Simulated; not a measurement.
# Ge2Hf4, PBE: a self-consistent calculation at fixed positions

Program: an electronic-structure code (development build), plane waves with its own PAW datasets. The cell is a known structure type with other elements put in, at an estimated volume. It was generated, and needn't be a real material.

## Input

Lengths are in Å, energies in eV and positions fractional. Keys for the starting density, mixing and convergence are left out.

```yaml
crystal:
  lattice:
    - [0.0, 0.0, 5.286305]
    - [3.340138, -3.340138, 2.643153]
    - [3.340138, 3.340138, -2.643153]
  atoms:
    - { symbol: Ge, position: [0.25, 0.0, 0.0] }
    - { symbol: Ge, position: [0.75, 0.0, 0.0] }
    - { symbol: Hf, position: [0.66, 0.5, 0.82] }
    - { symbol: Hf, position: [0.16, 0.18, 0.5] }
    - { symbol: Hf, position: [0.34, 0.5, 0.18] }
    - { symbol: Hf, position: [0.84, 0.82, 0.5] }
kpoints:
  mp_grid: { grid: [4, 4, 4], shift: [0.0, 0.0, 0.0] }
magnetization:
  spin_polarized: false
scf:
  occupations: { method: fermi_dirac }
  lower_state_search: "off"
hamiltonian:
  pseudopotentials: { kind: paw }
  xc: pbe
basis:
  ecutwfc: 420
```

## Result

- Free energy: -71479.3085 eV per cell, -11913.2181 eV per atom (its zero depends on the PAW datasets)
- Energy extrapolated to zero smearing: -71479.2614 eV per cell
- Valence electrons: 132
- k-points at the start of the run: 13
- Spin: not polarised

Electrons near each atom are the smooth valence density's integral over a sphere (radii in Å: Ge 1.40, Hf 1.40). The spheres may overlap, only waves up to 11 Å⁻¹ are summed, and the values aren't ionic charges.

| Atom | Electrons |
|---|---|
| Ge 1 | 13.42 |
| Ge 2 | 13.42 |
| Hf 3 | 23.93 |
| Hf 4 | 23.93 |
| Hf 5 | 23.93 |
| Hf 6 | 23.93 |

Long-wave Fourier components of the smooth valence density, as its integral over the cell times exp(-iG·r), in electrons:

| h k l | d, Å | Re | Im |
|---|---|---|---|
| 0 0 1 | 4.724 | -1.36 | 0.00 |
| 0 1 0 | 4.724 | -1.36 | 0.00 |
| 0 1 1 | 3.340 | -11.0 | 0.00 |
| 0 1 -1 | 3.340 | -11.0 | 0.00 |
| 2 1 -1 | 2.643 | 45.2 | 0.00 |
| 1 0 1 | 2.601 | -47.7 | 0.00 |
| 1 0 -2 | 2.601 | 47.7 | 0.00 |
| 1 1 -2 | 2.601 | -47.7 | 0.00 |
| 1 1 1 | 2.601 | 47.7 | 0.00 |
| 1 2 0 | 2.601 | -47.7 | 0.00 |
| 1 2 -1 | 2.601 | 47.7 | 0.00 |
| 1 -1 0 | 2.601 | 47.7 | 0.00 |
| 1 -1 -1 | 2.601 | -47.7 | 0.00 |
| 0 0 2 | 2.362 | 27.0 | 0.00 |

This state isn't known to be the ground state.
